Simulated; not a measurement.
# Ag3Rh3Ge3, a composed functional +U: a self-consistent calculation at fixed positions

Program: an electronic-structure code (development build), plane waves with its own PAW datasets. The cell is a known structure type with other elements put in, at an estimated volume. It was generated, and needn't be a real material.

## Input

Lengths are in Å, energies in eV and positions fractional. Keys for the starting density, mixing and convergence are left out.

```yaml
crystal:
  lattice:
    - [3.27779216, 5.67729961, 0.0]
    - [-3.27779216, 5.67729961, 0.0]
    - [0.0, 0.0, 3.87270873]
  atoms:
    - { symbol: Ag, position: [0.0, 0.0, 0.0] }
    - { symbol: Ag, position: [0.3333, 0.3334, 0.5] }
    - { symbol: Ag, position: [0.6667, 0.6666, 0.5] }
    - { symbol: Rh, position: [0.5856, 0.4144, 0.0] }
    - { symbol: Rh, position: [0.4144, 0.0, 0.0] }
    - { symbol: Rh, position: [0.0, 0.5856, 0.0] }
    - { symbol: Ge, position: [0.2428, 0.7572, 0.5] }
    - { symbol: Ge, position: [0.7572, 0.0, 0.5] }
    - { symbol: Ge, position: [0.0, 0.2428, 0.5] }
kpoints:
  mp_grid: { grid: [3, 3, 5], shift: [0.0, 0.0, 0.0] }
magnetization:
  spin_polarized: false
scf:
  occupations: { method: fermi_dirac }
  lower_state_search: "off"
hamiltonian:
  pseudopotentials: { kind: paw }
  xc: { exchange: b88, correlation: pbe }
  hubbard:
    projectors: all-electron-ortho-atomic
    sites: [{ species: Rh, l: d, u_eff: 1.36 }]
basis:
  ecutwfc: 420
```

## Result

- Free energy: -54995.3892 eV per cell, -6110.5988 eV per atom (its zero depends on the PAW datasets)
- Energy extrapolated to zero smearing: -54995.2894 eV per cell
- Valence electrons: 150
- k-points at the start of the run: 12
- Spin: not polarised

Electrons near each atom are the smooth valence density's integral over a sphere (radii in Å: Ag 1.40, Rh 1.40, Ge 1.40). The spheres may overlap, only waves up to 11 Å⁻¹ are summed, and the values aren't ionic charges.

| Atom | Electrons |
|---|---|
| Ag 1 | 18.72 |
| Ag 2 | 18.37 |
| Ag 3 | 18.37 |
| Rh 4 | 16.13 |
| Rh 5 | 16.13 |
| Rh 6 | 16.13 |
| Ge 7 | 13.09 |
| Ge 8 | 13.09 |
| Ge 9 | 13.09 |

Eigenvalues of the Hubbard occupation matrices (for one spin):

- Rh 4 4d: 0.83 0.83 0.85 0.89 0.89
- Rh 5 4d: 0.83 0.83 0.85 0.89 0.89
- Rh 6 4d: 0.83 0.83 0.85 0.89 0.89

Long-wave Fourier components of the smooth valence density, as its integral over the cell times exp(-iG·r), in electrons:

| h k l | d, Å | Re | Im |
|---|---|---|---|
| 0 1 0 | 5.677 | 2.72 | 0.00 |
| 1 0 0 | 5.677 | 2.73 | 0.00 |
| 1 1 0 | 5.677 | 2.73 | 0.00 |
| 0 0 1 | 3.873 | -8.94 | 0.00 |
| 1 2 0 | 3.278 | 16.7 | -2.73 |
| 1 -1 0 | 3.278 | 16.7 | -2.73 |
| 2 1 0 | 3.278 | 16.7 | 2.73 |
| 0 1 1 | 3.199 | 7.32 | 0.00 |
| 0 1 -1 | 3.199 | 7.32 | 0.00 |
| 1 0 1 | 3.199 | 7.31 | 0.00 |
| 1 0 -1 | 3.199 | 7.31 | 0.00 |
| 1 1 1 | 3.199 | 7.31 | 0.00 |
| 1 1 -1 | 3.199 | 7.31 | 0.00 |
| 0 2 0 | 2.839 | 10.7 | 0.00 |

This state isn't known to be the ground state.
